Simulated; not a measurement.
# O16Zn4Ag8Ge4, r2SCAN: a self-consistent calculation at fixed positions

Program: an electronic-structure code (development build), plane waves with its own PAW datasets. The cell is a slab in vacuum. It was generated, and needn't be a real material.

## Input

Lengths are in Å, energies in eV and positions fractional. Keys for the starting density, mixing and convergence are left out.

```yaml
crystal:
  lattice:
    - [5.507443, 0.0, 0.0]
    - [-0.043741, -5.553313, 0.0]
    - [0.0, 0.0, 29.94203376]
  atoms:
    - { symbol: O, position: [0.409491, 0.760965, 0.41213648] }
    - { symbol: O, position: [0.429301, 0.78664, 0.64853849] }
    - { symbol: O, position: [0.850784, 0.253232, 0.29455832] }
    - { symbol: O, position: [0.920882, 0.209667, 0.52860063] }
    - { symbol: Zn, position: [0.011388, 0.183544, 0.35208703] }
    - { symbol: Zn, position: [0.05573, 0.202123, 0.58703425] }
    - { symbol: Zn, position: [0.561988, 0.795543, 0.46471356] }
    - { symbol: Zn, position: [0.630243, 0.804209, 0.71030611] }
    - { symbol: O, position: [0.429108, 0.643785, 0.28388185] }
    - { symbol: O, position: [0.525311, 0.634377, 0.52660842] }
    - { symbol: O, position: [0.965976, 0.376059, 0.39899265] }
    - { symbol: O, position: [0.032248, 0.381387, 0.63939422] }
    - { symbol: O, position: [0.45386, 0.12711, 0.47558845] }
    - { symbol: O, position: [0.488471, 0.108611, 0.71611815] }
    - { symbol: O, position: [0.898778, 0.887523, 0.35239756] }
    - { symbol: O, position: [0.980432, 0.888231, 0.59866634] }
    - { symbol: Ag, position: [0.992996, 0.707868, 0.28541939] }
    - { symbol: Ag, position: [0.079122, 0.702286, 0.52548552] }
    - { symbol: Ag, position: [0.554096, 0.280101, 0.40765911] }
    - { symbol: Ag, position: [0.621561, 0.343868, 0.64077516] }
    - { symbol: Ge, position: [0.0525, 0.682492, 0.40398521] }
    - { symbol: Ge, position: [0.13264, 0.693552, 0.65090175] }
    - { symbol: Ge, position: [0.491651, 0.333863, 0.29016904] }
    - { symbol: Ge, position: [0.585733, 0.327497, 0.52120034] }
    - { symbol: O, position: [0.34957, 0.179409, 0.33081061] }
    - { symbol: O, position: [0.42634, 0.156082, 0.56376473] }
    - { symbol: O, position: [0.874646, 0.82391, 0.44957129] }
    - { symbol: O, position: [0.964394, 0.83335, 0.68651874] }
    - { symbol: Ag, position: [0.053623, 0.184808, 0.46720584] }
    - { symbol: Ag, position: [0.123202, 0.208401, 0.69904506] }
    - { symbol: Ag, position: [0.531013, 0.801669, 0.34558274] }
    - { symbol: Ag, position: [0.590233, 0.824352, 0.5899545] }
kpoints:
  mp_grid: { grid: [3, 3, 1], shift: [0.5, 0.0, 0.0] }
magnetization:
  spin_polarized: false
scf:
  occupations: { method: fermi_dirac, width: 0.0167 }
  lower_state_search: "off"
hamiltonian:
  pseudopotentials: { kind: paw }
  xc: r2scan
efield:
  axis: 3
  dipole_correction: true
  amplitude: 0.002
basis:
  ecutwfc: 500
```

## Result

- Free energy: -100423.3916 eV per cell, -3138.2310 eV per atom (its zero depends on the PAW datasets)
- Energy extrapolated to zero smearing: -100423.3852 eV per cell
- Valence electrons: 352
- k-points at the start of the run: 5
- Spin: not polarised

Electrons near each atom are the smooth valence density's integral over a sphere (radii in Å: O 0.95, Zn 1.40, Ag 1.40, Ge 1.40). The spheres may overlap, only waves up to 11 Å⁻¹ are summed, and the values aren't ionic charges.

| Atom | Electrons |
|---|---|
| O 1 | 5.68 |
| O 2 | 5.79 |
| O 3 | 5.54 |
| O 4 | 5.70 |
| Zn 5 | 12.63 |
| Zn 6 | 12.16 |
| Zn 7 | 12.39 |
| Zn 8 | 11.38 |
| O 9 | 5.64 |
| O 10 | 5.73 |
| O 11 | 5.80 |
| O 12 | 5.76 |
| O 13 | 5.68 |
| O 14 | 5.54 |
| O 15 | 5.72 |
| O 16 | 5.68 |
| Ag 17 | 17.80 |
| Ag 18 | 17.79 |
| Ag 19 | 17.88 |
| Ag 20 | 17.84 |
| Ge 21 | 13.62 |
| Ge 22 | 14.86 |
| Ge 23 | 13.99 |
| Ge 24 | 14.10 |
| O 25 | 5.79 |
| O 26 | 5.68 |
| O 27 | 5.74 |
| O 28 | 5.87 |
| Ag 29 | 18.22 |
| Ag 30 | 18.08 |
| Ag 31 | 18.24 |
| Ag 32 | 18.29 |

Long-wave Fourier components of the smooth valence density, as its integral over the cell times exp(-iG·r), in electrons:

| h k l | d, Å | Re | Im |
|---|---|---|---|
| 0 0 1 | 29.942 | -235 | -7.62 |
| 0 0 2 | 14.971 | 16.6 | 1.38 |
| 0 0 3 | 9.981 | 79.4 | 7.12 |
| 0 0 4 | 7.486 | -20.0 | -0.95 |
| 0 0 5 | 5.988 | -45.2 | -11.3 |
| 0 1 0 | 5.553 | 10.7 | 3.14 |
| 1 0 0 | 5.507 | 0.34 | 5.37 |
| 0 1 1 | 5.460 | -1.70 | 13.3 |
| 0 1 -1 | 5.460 | -16.0 | -12.4 |
| 1 0 1 | 5.416 | 4.88 | -3.03 |
| 1 0 -1 | 5.416 | -5.38 | -7.91 |
| 0 1 2 | 5.207 | 4.38 | -5.95 |
| 0 1 -2 | 5.207 | 4.00 | -6.20 |
| 1 0 2 | 5.169 | -3.10 | 1.03 |

This state isn't known to be the ground state.
